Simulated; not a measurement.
# SnB2O6Mg, a composed functional: a self-consistent calculation at fixed positions

Program: an electronic-structure code (development build), plane waves with its own PAW datasets. The cell is disordered. It was generated, and needn't be a real material.

## Input

Lengths are in Å, energies in eV and positions fractional. Keys for the starting density, mixing and convergence are left out.

```yaml
crystal:
  lattice:
    - [5.09668, 0.436564, 0.572743]
    - [0.2432, 4.716021, -0.211407]
    - [-0.069594, 0.249997, 4.278903]
  atoms:
    - { symbol: Sn, position: [0.699387, 0.200051, 0.545547] }
    - { symbol: B, position: [0.372235, 0.974407, 0.965124] }
    - { symbol: B, position: [0.54622, 0.723142, 0.506504] }
    - { symbol: O, position: [0.474741, 0.338973, 0.09699] }
    - { symbol: O, position: [0.768559, 0.526641, 0.073199] }
    - { symbol: O, position: [0.29318, 0.597994, 0.842871] }
    - { symbol: O, position: [0.261432, 0.104176, 0.542777] }
    - { symbol: O, position: [0.075578, 0.22826, 0.185044] }
    - { symbol: O, position: [0.039813, 0.37107, 0.785487] }
    - { symbol: Mg, position: [0.084526, 0.703901, 0.363001] }
kpoints:
  mp_grid: { grid: [4, 4, 4], shift: [0.5, 0.5, 0.5] }
magnetization:
  spin_polarized: false
scf:
  occupations: { method: fermi_dirac, width: 0.116 }
  lower_state_search: "off"
hamiltonian:
  pseudopotentials: { kind: paw }
  xc: { exchange: slater, correlation: lyp }
basis:
  ecutwfc: 420
```

## Result

- Free energy: -11267.8156 eV per cell, -1126.7816 eV per atom (its zero depends on the PAW datasets)
- Energy extrapolated to zero smearing: -11267.6921 eV per cell
- Valence electrons: 66
- k-points at the start of the run: 32
- Spin: not polarised

Electrons near each atom are the smooth valence density's integral over a sphere (radii in Å: Sn 1.40, B 1.15, O 0.95, Mg 1.40). The spheres may overlap, only waves up to 11 Å⁻¹ are summed, and the values aren't ionic charges.

| Atom | Electrons |
|---|---|
| Sn 1 | 12.23 |
| B 2 | 2.26 |
| B 3 | 2.30 |
| O 4 | 5.40 |
| O 5 | 5.37 |
| O 6 | 5.43 |
| O 7 | 5.45 |
| O 8 | 5.41 |
| O 9 | 5.39 |
| Mg 10 | 8.94 |

Long-wave Fourier components of the smooth valence density, as the integral over the cell of the density times exp(-iG·r), in electrons:

| h k l | d, Å | Re | Im |
|---|---|---|---|
| 1 0 0 | 5.078 | 3.69 | -4.34 |
| 0 1 0 | 4.686 | -8.38 | -12.6 |
| 0 0 1 | 4.265 | -5.47 | -2.05 |
| 1 1 0 | 3.691 | 3.68 | 2.19 |
| 1 0 1 | 3.438 | -1.37 | -6.76 |
| 1 -1 0 | 3.240 | -9.78 | -4.39 |
| 0 1 -1 | 3.155 | -14.6 | 1.05 |
| 0 1 1 | 3.154 | -8.26 | 1.56 |
| 1 0 -1 | 3.117 | -2.71 | 1.67 |
| 1 1 1 | 2.896 | -2.54 | -6.73 |
| 1 1 -1 | 2.697 | -5.44 | -6.09 |
| 1 -1 1 | 2.663 | -0.37 | -1.61 |
| 2 0 0 | 2.539 | -3.38 | -9.81 |
| 1 -1 -1 | 2.505 | 17.6 | 7.22 |

This state isn't known to be the ground state.
